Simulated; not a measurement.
# Pt3Zn, r2SCAN: a self-consistent calculation at fixed positions

Program: an electronic-structure code (development build), plane waves with its own PAW datasets. The cell is strained, with displaced atoms. It was generated, and needn't be a real material.

## Input

Lengths are in Å, energies in eV and positions fractional. Keys for the starting density, mixing and convergence are left out.

```yaml
crystal:
  lattice:
    - [3.774158, 0.005227, -0.015705]
    - [0.005227, 3.760112, 0.013373]
    - [-0.015705, 0.013373, 3.772285]
  atoms:
    - { symbol: Pt, position: [0.004694, 0.413621, 0.497873] }
    - { symbol: Pt, position: [0.430461, 0.010522, 0.564592] }
    - { symbol: Pt, position: [0.494749, 0.542407, 0.984176] }
    - { symbol: Zn, position: [0.941482, 0.973102, 0.038299] }
kpoints:
  mp_grid: { grid: [5, 5, 5], shift: [0.0, 0.5, 0.5] }
magnetization:
  spin_polarized: false
scf:
  occupations: { method: fermi_dirac, width: 0.016 }
  lower_state_search: "off"
hamiltonian:
  pseudopotentials: { kind: paw }
  xc: r2scan
basis:
  ecutwfc: 500
```

## Result

- Free energy: -40934.4732 eV per cell, -10233.6183 eV per atom (its zero depends on the PAW datasets)
- Energy extrapolated to zero smearing: -40934.4711 eV per cell
- Valence electrons: 66
- k-points at the start of the run: 63
- Spin: not polarised

Electrons near each atom are the smooth valence density's integral over a sphere (radii in Å: Pt 1.40, Zn 1.40). The spheres may overlap, only waves up to 11 Å⁻¹ are summed, and the values aren't ionic charges.

| Atom | Electrons |
|---|---|
| Pt 1 | 17.62 |
| Pt 2 | 17.74 |
| Pt 3 | 17.50 |
| Zn 4 | 12.00 |

Long-wave Fourier components of the smooth valence density, as its integral over the cell times exp(-iG·r), in electrons:

| h k l | d, Å | Re | Im |
|---|---|---|---|
| 1 0 0 | 3.774 | -2.92 | -2.88 |
| 0 0 1 | 3.772 | -2.76 | 3.96 |
| 0 1 0 | 3.760 | -1.36 | -2.53 |
| 1 0 -1 | 2.679 | -6.44 | 12.9 |
| 0 1 1 | 2.672 | -2.08 | 10.6 |
| 1 1 0 | 2.667 | -1.25 | -6.46 |
| 1 -1 0 | 2.660 | 0.38 | 4.99 |
| 1 0 1 | 2.657 | -1.73 | 0.19 |
| 0 1 -1 | 2.654 | -2.53 | 8.24 |
| 1 -1 -1 | 2.185 | 24.1 | 6.12 |
| 1 1 -1 | 2.179 | 23.5 | 11.1 |
| 1 1 1 | 2.177 | 27.5 | 4.44 |
| 1 -1 1 | 2.163 | 26.9 | -0.62 |
| 2 0 0 | 1.887 | 19.6 | 8.50 |

This state isn't known to be the ground state.
